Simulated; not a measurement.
# Hf2Au3Pr, r2SCAN +U: a self-consistent calculation at fixed positions

Program: an electronic-structure code (development build), plane waves with its own PAW datasets. The cell is a stack of two films. It was generated, and needn't be a real material.

## Input

Lengths are in Å, energies in eV and positions fractional. Keys for the starting density, mixing and convergence are left out.

```yaml
crystal:
  lattice:
    - [3.459139, -0.009915, 0.005669]
    - [-0.009915, 3.451707, 0.003325]
    - [0.017563, 0.0103, 10.68169]
  atoms:
    - { symbol: Hf, position: [0.515333, 0.516576, 0.052139] }
    - { symbol: Hf, position: [0.969135, 0.96994, 0.228185] }
    - { symbol: Au, position: [0.4864, 0.517373, 0.380272] }
    - { symbol: Pr, position: [0.477969, 0.148897, 0.698879] }
    - { symbol: Au, position: [0.017475, 0.784031, 0.894763] }
    - { symbol: Au, position: [0.040301, 0.720726, 0.550851] }
kpoints:
  mp_grid: { grid: [5, 5, 2], shift: [0.0, 0.5, 0.0] }
magnetization:
  spin_polarized: true
scf:
  occupations: { method: fermi_dirac }
hamiltonian:
  pseudopotentials: { kind: paw }
  xc: r2scan
  hubbard:
    projectors: all-electron-ortho-atomic
    sites: [{ species: Pr, l: f, u_eff: 7.39 }]
basis:
  ecutwfc: 500
```

## Result

- Free energy: -77906.1421 eV per cell, -12984.3570 eV per atom (its zero depends on the PAW datasets)
- Energy extrapolated to zero smearing: -77906.0821 eV per cell
- Valence electrons: 122
- k-points at the start of the run: 26
- Spin: collinear
- Total spin moment of the cell: about 2.3 μB

Electrons near each atom are the smooth valence density's integral over a sphere (radii in Å: Hf 1.40, Au 1.40, Pr 1.40). The spheres may overlap, only waves up to 11 Å⁻¹ are summed, and the values aren't ionic charges. The spin moments are the program's own, from other spheres that don't overlap.

| Atom | Electrons | Spin moment, μB |
|---|---|---|
| Hf 1 | 24.03 | 0.01 |
| Hf 2 | 23.89 | 0.01 |
| Au 3 | 18.04 | 0.00 |
| Pr 4 | 10.57 | 2.00 |
| Au 5 | 18.08 | 0.00 |
| Au 6 | 18.18 | -0.01 |

Eigenvalues of the Hubbard occupation matrices (spin up; spin down):

- Pr 4 4f: 0.01 0.01 0.01 0.01 0.01 1.00 1.00; 0.00 0.00 0.01 0.01 0.01 0.01 0.01

Long-wave Fourier components of the smooth valence density, as its integral over the cell times exp(-iG·r), in electrons:

| h k l | d, Å | Re | Im |
|---|---|---|---|
| 0 0 1 | 10.682 | 7.10 | -17.0 |
| 0 0 2 | 5.341 | 6.50 | -3.50 |
| 0 0 3 | 3.561 | 3.98 | 10.6 |
| 1 0 0 | 3.459 | 5.79 | -1.32 |
| 0 1 0 | 3.452 | -8.95 | 27.4 |
| 1 0 1 | 3.294 | 0.69 | 7.57 |
| 1 0 -1 | 3.288 | -11.4 | 2.74 |
| 0 1 1 | 3.286 | -4.28 | 1.92 |
| 0 1 -1 | 3.283 | -0.74 | -0.20 |
| 1 0 2 | 2.908 | -12.4 | -2.00 |
| 0 1 2 | 2.901 | -39.5 | 9.64 |
| 1 0 -2 | 2.899 | -16.2 | -5.86 |
| 0 1 -2 | 2.896 | -27.7 | 17.3 |
| 0 0 4 | 2.670 | 2.25 | -6.37 |

This state isn't known to be the ground state. An open f shell has many self-consistent states, and a run often ends in a higher one.
